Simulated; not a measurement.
# Sb2F6, PBEsol with spin-orbit coupling: a self-consistent calculation at fixed positions

Program: an electronic-structure code (development build), plane waves with its own PAW datasets. The cell is a known structure type with other elements put in, at an estimated volume, with no exact symmetry. It was generated, and needn't be a real material.

## Input

Lengths are in Å, energies in eV and positions fractional. Keys for the starting density, mixing and convergence are left out.

```yaml
crystal:
  lattice:
    - [2.36955411, 3.62768033, -0.06684634]
    - [2.42216955, -3.6625926, 0.05171723]
    - [0.02218923, 0.11538578, -7.05072489]
  atoms:
    - { symbol: Sb, position: [0.207389, 0.77979, 0.74818] }
    - { symbol: Sb, position: [0.8016, 0.211933, 0.25267] }
    - { symbol: F, position: [0.612544, 0.70069, 0.753442] }
    - { symbol: F, position: [0.711423, 0.60777, 0.248391] }
    - { symbol: F, position: [0.031916, 0.444801, 0.93318] }
    - { symbol: F, position: [0.039058, 0.438665, 0.563747] }
    - { symbol: F, position: [0.448976, 0.047556, 0.073846] }
    - { symbol: F, position: [0.445873, 0.035524, 0.424547] }
kpoints:
  mp_grid: { grid: [5, 5, 3], shift: [0.5, 0.0, 0.5] }
magnetization:
  noncollinear: true
  spin_orbit: true
scf:
  occupations: { method: fermi_dirac }
hamiltonian:
  pseudopotentials: { kind: paw_fr }
  xc: pbesol
basis:
  ecutwfc: 420
```

## Result

- Free energy: -17624.6851 eV per cell, -2203.0856 eV per atom (its zero depends on the PAW datasets)
- Energy extrapolated to zero smearing: -17624.6851 eV per cell
- Valence electrons: 72
- k-points at the start of the run: 38
- Spin: spinor wavefunctions, with every site's spin moment under 0.01 μB

Electrons near each atom are the smooth valence density's integral over a sphere (radii in Å: Sb 1.40, F 0.96). The spheres may overlap, only waves up to 11 Å⁻¹ are summed, and the values aren't ionic charges.

| Atom | Electrons |
|---|---|
| Sb 1 | 13.55 |
| Sb 2 | 13.61 |
| F 3 | 6.74 |
| F 4 | 6.74 |
| F 5 | 6.75 |
| F 6 | 6.76 |
| F 7 | 6.75 |
| F 8 | 6.78 |

Long-wave Fourier components of the smooth valence density, as the integral over the cell of the density times exp(-iG·r), in electrons:

| h k l | d, Å | Re | Im |
|---|---|---|---|
| 0 0 1 | 7.048 | -0.14 | -0.75 |
| 0 1 0 | 4.031 | -1.69 | 2.14 |
| 1 0 0 | 3.977 | 0.41 | 2.94 |
| 1 -1 0 | 3.643 | -27.2 | 0.41 |
| 0 0 2 | 3.524 | -16.4 | 0.45 |
| 0 1 -1 | 3.518 | 20.4 | 7.10 |
| 1 0 1 | 3.499 | 19.5 | 6.30 |
| 0 1 1 | 3.480 | -20.8 | -7.03 |
| 1 0 -1 | 3.429 | -19.8 | -5.41 |
| 1 -1 1 | 3.280 | -2.28 | -0.35 |
| 1 -1 -1 | 3.194 | 2.90 | -0.94 |
| 0 1 -2 | 2.670 | 1.35 | -12.1 |
| 1 0 2 | 2.668 | 0.78 | -11.5 |
| 0 1 2 | 2.637 | 1.19 | -12.0 |

This state isn't known to be the ground state.
